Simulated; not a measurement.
# V2Ni6, PBE0: a self-consistent calculation at fixed positions

Program: an electronic-structure code (development build), plane waves with its own PAW datasets. The cell is a known structure type with other elements put in, then strained and with its atoms displaced. It was generated, and needn't be a real material.

## Input

Lengths are in Å, energies in eV and positions fractional. Keys for the starting density, mixing and convergence are left out.

```yaml
crystal:
  lattice:
    - [2.495449, 4.41823, -0.032285]
    - [-2.588194, 4.471776, 0.044907]
    - [-0.061545, 0.00581, 4.26929]
  atoms:
    - { symbol: V, position: [0.378455, 0.309721, 0.286148] }
    - { symbol: V, position: [0.610731, 0.667458, 0.790417] }
    - { symbol: Ni, position: [0.849708, 0.869536, 0.266411] }
    - { symbol: Ni, position: [0.16903, 0.638025, 0.78716] }
    - { symbol: Ni, position: [0.31594, 0.816826, 0.246994] }
    - { symbol: Ni, position: [0.143295, 0.17325, 0.714379] }
    - { symbol: Ni, position: [0.861724, 0.306567, 0.226148] }
    - { symbol: Ni, position: [0.665548, 0.229791, 0.759727] }
kpoints:
  mp_grid: { grid: [3, 2, 3], shift: [0, 0, 0] }
magnetization:
  spin_polarized: false
scf:
  occupations: { method: gaussian, width: 0.0103 }
hamiltonian:
  pseudopotentials: { kind: paw }
  xc: pbe0
basis:
  ecutwfc: 420
```

## Result

The hybrid ran on the mesh above. Its free energy and density were then corrected to a 4×4×4 mesh, by adding the change that a PBE run showed between the two meshes.

- Free energy: -40847.5555 eV per cell, -5105.9444 eV per atom (its zero depends on the PAW datasets)
- Valence electrons: 134
- k-points at the start of the run: 10
- Spin: not polarised

Electrons near each atom are the smooth valence density's integral over a sphere (radii in Å: V 1.40, Ni 1.38). The spheres may overlap, only waves up to 11 Å⁻¹ are summed, and the values aren't ionic charges.

| Atom | Electrons |
|---|---|
| V 1 | 12.29 |
| V 2 | 12.39 |
| Ni 3 | 17.95 |
| Ni 4 | 17.98 |
| Ni 5 | 18.02 |
| Ni 6 | 17.94 |
| Ni 7 | 18.07 |
| Ni 8 | 18.21 |

Long-wave Fourier components of the smooth valence density, as the integral over the cell of the density times exp(-iG·r), in electrons:

| h k l | d, Å | Re | Im |
|---|---|---|---|
| 0 1 0 | 4.452 | 1.85 | -7.09 |
| 1 1 0 | 4.444 | 21.2 | -0.55 |
| 1 0 0 | 4.372 | 7.12 | -2.68 |
| 0 0 1 | 4.268 | 2.38 | -0.66 |
| 0 1 1 | 3.123 | 5.27 | -6.89 |
| 1 0 -1 | 3.092 | -9.26 | 6.91 |
| 1 1 1 | 3.082 | 3.08 | -2.42 |
| 1 1 -1 | 3.075 | 6.71 | 0.59 |
| 0 1 -1 | 3.040 | -16.0 | 17.2 |
| 1 0 1 | 3.018 | 7.96 | -0.51 |
| 1 2 0 | 2.583 | -12.6 | -2.80 |
| 1 -1 0 | 2.541 | -10.0 | 5.09 |
| 2 1 0 | 2.537 | -10.2 | 4.06 |
| 1 2 1 | 2.227 | 18.5 | -5.54 |

This state isn't known to be the ground state. Spin polarisation was switched off, and a magnetic state may lie much lower.
